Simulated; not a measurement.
# CH4, PBE: a self-consistent calculation at fixed positions

Program: an electronic-structure code (development build), plane waves with its own PAW datasets. The system is an isolated atom, molecule or cluster in a periodic box.

## Input

Lengths are in Å, energies in eV and positions fractional. Keys for the starting density, mixing and convergence are left out.

```yaml
crystal:
  lattice:
    - [12.293284, 0.0, 0.0]
    - [0.0, 12.085657, 0.0]
    - [0.0, 0.0, 12.09161]
  atoms:
    - { symbol: C, position: [0.506718435, 0.520472461, 0.507925745] }
    - { symbol: H, position: [0.506418314, 0.564237609, 0.435547852] }
    - { symbol: H, position: [0.514302917, 0.435762391, 0.499413763] }
    - { symbol: H, position: [0.428402578, 0.544399471, 0.552138056] }
    - { symbol: H, position: [0.571597422, 0.550089277, 0.564452148] }
kpoints:
  mp_grid: { grid: [1, 1, 1], shift: [0.0, 0.0, 0.0] }
magnetization:
  spin_polarized: false
scf:
  occupations: { method: fermi_dirac, width: 0.041 }
  lower_state_search: "off"
hamiltonian:
  pseudopotentials: { kind: paw }
  xc: pbe
basis:
  ecutwfc: 420
```

## Result

- Free energy: -315.4815 eV per cell, -63.0963 eV per atom (its zero depends on the PAW datasets)
- Energy extrapolated to zero smearing: -315.4815 eV per cell
- Valence electrons: 8
- k-points at the start of the run: 1
- Spin: not polarised

Electrons near each atom are the smooth valence density's integral over a sphere (radii in Å: C 1.06, H 0.66). The spheres may overlap, only waves up to 11 Å⁻¹ are summed, and the values aren't ionic charges.

| Atom | Electrons |
|---|---|
| C 1 | 4.67 |
| H 2 | 0.96 |
| H 3 | 0.94 |
| H 4 | 0.82 |
| H 5 | 0.85 |

Long-wave Fourier components of the smooth valence density, as its integral over the cell times exp(-iG·r), in electrons:

| h k l | d, Å | Re | Im |
|---|---|---|---|
| 1 0 0 | 12.293 | -7.57 | 0.29 |
| 0 0 1 | 12.092 | -7.56 | 0.50 |
| 0 1 0 | 12.086 | -7.50 | 1.06 |
| 1 0 1 | 8.620 | 7.14 | -0.69 |
| 1 0 -1 | 8.620 | 7.18 | 0.16 |
| 1 1 0 | 8.618 | 7.08 | -1.25 |
| 1 -1 0 | 8.618 | 7.12 | 0.72 |
| 0 1 1 | 8.548 | 7.01 | -1.45 |
| 0 1 -1 | 8.548 | 7.17 | -0.49 |
| 1 1 1 | 7.018 | -6.62 | 1.55 |
| 1 1 -1 | 7.018 | -6.78 | 0.74 |
| 1 -1 1 | 7.018 | -6.78 | -0.23 |
| 1 -1 -1 | 7.018 | -6.69 | -1.07 |
| 2 0 0 | 6.147 | 6.43 | -0.53 |

This state isn't known to be the ground state.
